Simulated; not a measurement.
# Cs2Ni2Cl6, r2SCAN: a self-consistent calculation at fixed positions

Program: an electronic-structure code (development build), plane waves with its own PAW datasets. The cell is strained, with displaced atoms. It was generated, and needn't be a real material.

## Input

Lengths are in Å, energies in eV and positions fractional. Keys for the starting density, mixing and convergence are left out.

```yaml
crystal:
  lattice:
    - [3.534088, 6.212817, 0.016646]
    - [-3.528036, 6.209323, 0.018371]
    - [-0.001432, 0.01678, 5.881411]
  atoms:
    - { symbol: Cs, position: [0.319159, 0.363851, 0.749871] }
    - { symbol: Cs, position: [0.675073, 0.675559, 0.216288] }
    - { symbol: Ni, position: [0.98435, 0.009387, 0.000408] }
    - { symbol: Ni, position: [0.000532, 0.014645, 0.51046] }
    - { symbol: Cl, position: [0.131391, 0.138765, 0.237276] }
    - { symbol: Cl, position: [0.899887, 0.294444, 0.759508] }
    - { symbol: Cl, position: [0.716495, 0.160607, 0.255016] }
    - { symbol: Cl, position: [0.85115, 0.838604, 0.747725] }
    - { symbol: Cl, position: [0.152832, 0.699043, 0.244545] }
    - { symbol: Cl, position: [0.312943, 0.808818, 0.750367] }
kpoints:
  mp_grid: { grid: [3, 3, 3], shift: [0.0, 0.0, 0.0] }
magnetization:
  spin_polarized: false
scf:
  occupations: { method: tetrahedron }
  lower_state_search: "off"
hamiltonian:
  pseudopotentials: { kind: paw }
  xc: r2scan
basis:
  ecutwfc: 500
```

## Result

- Free energy: -29576.1109 eV per cell, -2957.6111 eV per atom (its zero depends on the PAW datasets)
- Valence electrons: 96
- k-points at the start of the run: 14
- Spin: not polarised

Electrons near each atom are the smooth valence density's integral over a sphere (radii in Å: Cs 1.40, Ni 1.38, Cl 1.28). The spheres may overlap, only waves up to 11 Å⁻¹ are summed, and the values aren't ionic charges.

| Atom | Electrons |
|---|---|
| Cs 1 | 6.70 |
| Cs 2 | 6.69 |
| Ni 3 | 17.71 |
| Ni 4 | 17.59 |
| Cl 5 | 6.34 |
| Cl 6 | 6.31 |
| Cl 7 | 6.32 |
| Cl 8 | 6.25 |
| Cl 9 | 6.26 |
| Cl 10 | 6.25 |

Long-wave Fourier components of the smooth valence density, as its integral over the cell times exp(-iG·r), in electrons:

| h k l | d, Å | Re | Im |
|---|---|---|---|
| 1 1 0 | 6.211 | 37.7 | -1.38 |
| 1 0 0 | 6.142 | 39.5 | 0.80 |
| 0 1 0 | 6.137 | 34.5 | -0.56 |
| 0 0 1 | 5.881 | 2.16 | 1.22 |
| 1 1 1 | 4.283 | -2.82 | -0.19 |
| 1 1 -1 | 4.258 | 1.87 | 1.16 |
| 0 1 1 | 4.253 | 0.41 | -0.20 |
| 1 0 1 | 4.253 | 3.76 | 2.94 |
| 1 0 -1 | 4.243 | -3.58 | 1.09 |
| 0 1 -1 | 4.239 | -1.21 | 2.39 |
| 2 1 0 | 3.574 | 29.3 | -3.40 |
| 1 2 0 | 3.570 | 28.2 | -4.54 |
| 1 -1 0 | 3.531 | 29.0 | 7.55 |
| 2 2 0 | 3.106 | 14.1 | -1.39 |

This state isn't known to be the ground state.
